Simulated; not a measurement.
# Ti2Pt2As2, a composed functional: a self-consistent calculation at fixed positions

Program: an electronic-structure code (development build), plane waves with its own PAW datasets. The cell is a known structure type with other elements put in, then strained and with its atoms displaced. It was generated, and needn't be a real material.

## Input

Lengths are in Å, energies in eV and positions fractional. Keys for the starting density, mixing and convergence are left out.

```yaml
crystal:
  lattice:
    - [4.262059, 0.032418, -0.112233]
    - [-2.102955, 3.285608, 0.075008]
    - [-0.20546, 0.039933, 7.664266]
  atoms:
    - { symbol: Ti, position: [0.950515, 0.956951, 0.998454] }
    - { symbol: Ti, position: [0.03264, 0.988247, 0.498964] }
    - { symbol: Pt, position: [0.343895, 0.707254, 0.744664] }
    - { symbol: Pt, position: [0.605156, 0.312199, 0.253495] }
    - { symbol: As, position: [0.26264, 0.616825, 0.240684] }
    - { symbol: As, position: [0.654519, 0.339286, 0.750203] }
kpoints:
  mp_grid: { grid: [5, 5, 3], shift: [0.5, 0.5, 0.5] }
magnetization:
  spin_polarized: false
scf:
  occupations: { method: fermi_dirac, width: 0.0755 }
  lower_state_search: "off"
hamiltonian:
  pseudopotentials: { kind: paw }
  xc: { exchange: pbe, correlation: pbe }
basis:
  ecutwfc: 420
```

## Result

- Free energy: -39759.4301 eV per cell, -6626.5717 eV per atom (its zero depends on the PAW datasets)
- Energy extrapolated to zero smearing: -39759.3847 eV per cell
- Valence electrons: 90
- k-points at the start of the run: 38
- Spin: not polarised

Electrons near each atom are the smooth valence density's integral over a sphere (radii in Å: Ti 1.40, Pt 1.40, As 1.40). The spheres may overlap, only waves up to 11 Å⁻¹ are summed, and the values aren't ionic charges.

| Atom | Electrons |
|---|---|
| Ti 1 | 10.58 |
| Ti 2 | 10.60 |
| Pt 3 | 17.49 |
| Pt 4 | 17.36 |
| As 5 | 14.67 |
| As 6 | 14.91 |

Long-wave Fourier components of the smooth valence density, as its integral over the cell times exp(-iG·r), in electrons:

| h k l | d, Å | Re | Im |
|---|---|---|---|
| 0 0 1 | 7.656 | -0.09 | 0.05 |
| 0 0 2 | 3.828 | -31.8 | -1.33 |
| 1 0 0 | 3.605 | -8.29 | -3.83 |
| 1 -1 0 | 3.551 | -6.70 | -5.95 |
| 1 0 -1 | 3.312 | 2.57 | 5.99 |
| 0 1 0 | 3.301 | -6.04 | 1.28 |
| 1 -1 -1 | 3.286 | 2.34 | 5.22 |
| 1 0 1 | 3.214 | -2.31 | 1.10 |
| 1 -1 1 | 3.161 | -1.63 | 0.58 |
| 0 1 1 | 3.044 | -6.02 | 5.12 |
| 0 1 -1 | 3.019 | 4.92 | -1.75 |
| 1 0 -2 | 2.677 | 33.5 | 3.97 |
| 1 -1 -2 | 2.672 | 29.2 | 0.47 |
| 1 0 2 | 2.575 | 28.5 | 4.37 |

This state isn't known to be the ground state.
